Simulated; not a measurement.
# Cd4P6Br2, r2SCAN: a self-consistent calculation at fixed positions

Program: an electronic-structure code (development build), plane waves with its own PAW datasets. The cell is strained, with displaced atoms. It was generated, and needn't be a real material.

## Input

Lengths are in Å, energies in eV and positions fractional. Keys for the starting density, mixing and convergence are left out.

```yaml
crystal:
  lattice:
    - [4.00159, 4.433046, -0.0819]
    - [4.071894, -4.495529, -0.03643]
    - [1.455111, 0.026666, -7.385673]
  atoms:
    - { symbol: Cd, position: [0.143343, 0.857926, 0.003735] }
    - { symbol: Cd, position: [0.855452, 0.144422, 0.503368] }
    - { symbol: Cd, position: [0.655422, 0.360412, 0.918268] }
    - { symbol: Cd, position: [0.345113, 0.649018, 0.419107] }
    - { symbol: P, position: [0.165851, 0.096101, 0.686776] }
    - { symbol: P, position: [0.089208, 0.167716, 0.189503] }
    - { symbol: P, position: [0.048606, 0.456844, 0.993067] }
    - { symbol: P, position: [0.455006, 0.047783, 0.493061] }
    - { symbol: P, position: [0.416096, 0.338054, 0.211826] }
    - { symbol: P, position: [0.34475, 0.415733, 0.699625] }
    - { symbol: Br, position: [0.632544, 0.873213, 0.933961] }
    - { symbol: Br, position: [0.881733, 0.617312, 0.433229] }
kpoints:
  mp_grid: { grid: [3, 3, 3], shift: [0.5, 0.0, 0.0] }
magnetization:
  spin_polarized: false
scf:
  occupations: { method: fermi_dirac }
  lower_state_search: "off"
hamiltonian:
  pseudopotentials: { kind: paw }
  xc: r2scan
basis:
  ecutwfc: 500
```

## Result

- Free energy: -43216.3531 eV per cell, -3601.3628 eV per atom (its zero depends on the PAW datasets)
- Energy extrapolated to zero smearing: -43216.3529 eV per cell
- Valence electrons: 124
- k-points at the start of the run: 14
- Spin: not polarised

Electrons near each atom are the smooth valence density's integral over a sphere (radii in Å: Cd 1.40, P 1.39, Br 1.40). The spheres may overlap, only waves up to 11 Å⁻¹ are summed, and the values aren't ionic charges.

| Atom | Electrons |
|---|---|
| Cd 1 | 18.80 |
| Cd 2 | 18.86 |
| Cd 3 | 18.80 |
| Cd 4 | 18.83 |
| P 5 | 4.89 |
| P 6 | 4.85 |
| P 7 | 4.59 |
| P 8 | 4.64 |
| P 9 | 4.62 |
| P 10 | 4.64 |
| Br 11 | 6.10 |
| Br 12 | 6.12 |

Long-wave Fourier components of the smooth valence density, as its integral over the cell times exp(-iG·r), in electrons:

| h k l | d, Å | Re | Im |
|---|---|---|---|
| 0 0 1 | 7.363 | -0.40 | -0.10 |
| 0 1 0 | 5.967 | -0.38 | -4.57 |
| 1 0 0 | 5.865 | 2.02 | -4.52 |
| 0 1 1 | 5.019 | 11.1 | 5.27 |
| 1 0 1 | 4.997 | -12.0 | -3.71 |
| 1 -1 0 | 4.464 | -11.8 | -0.33 |
| 0 1 -1 | 4.329 | -11.2 | 0.96 |
| 1 0 -1 | 4.265 | 12.1 | 1.43 |
| 1 1 0 | 3.949 | 48.2 | -0.79 |
| 1 -1 1 | 3.835 | 11.5 | -44.3 |
| 1 1 1 | 3.827 | 0.89 | -1.87 |
| 1 -1 -1 | 3.800 | -8.77 | -45.5 |
| 0 0 2 | 3.682 | 48.4 | 24.5 |
| 1 0 2 | 3.373 | 2.67 | -8.25 |

This state isn't known to be the ground state.
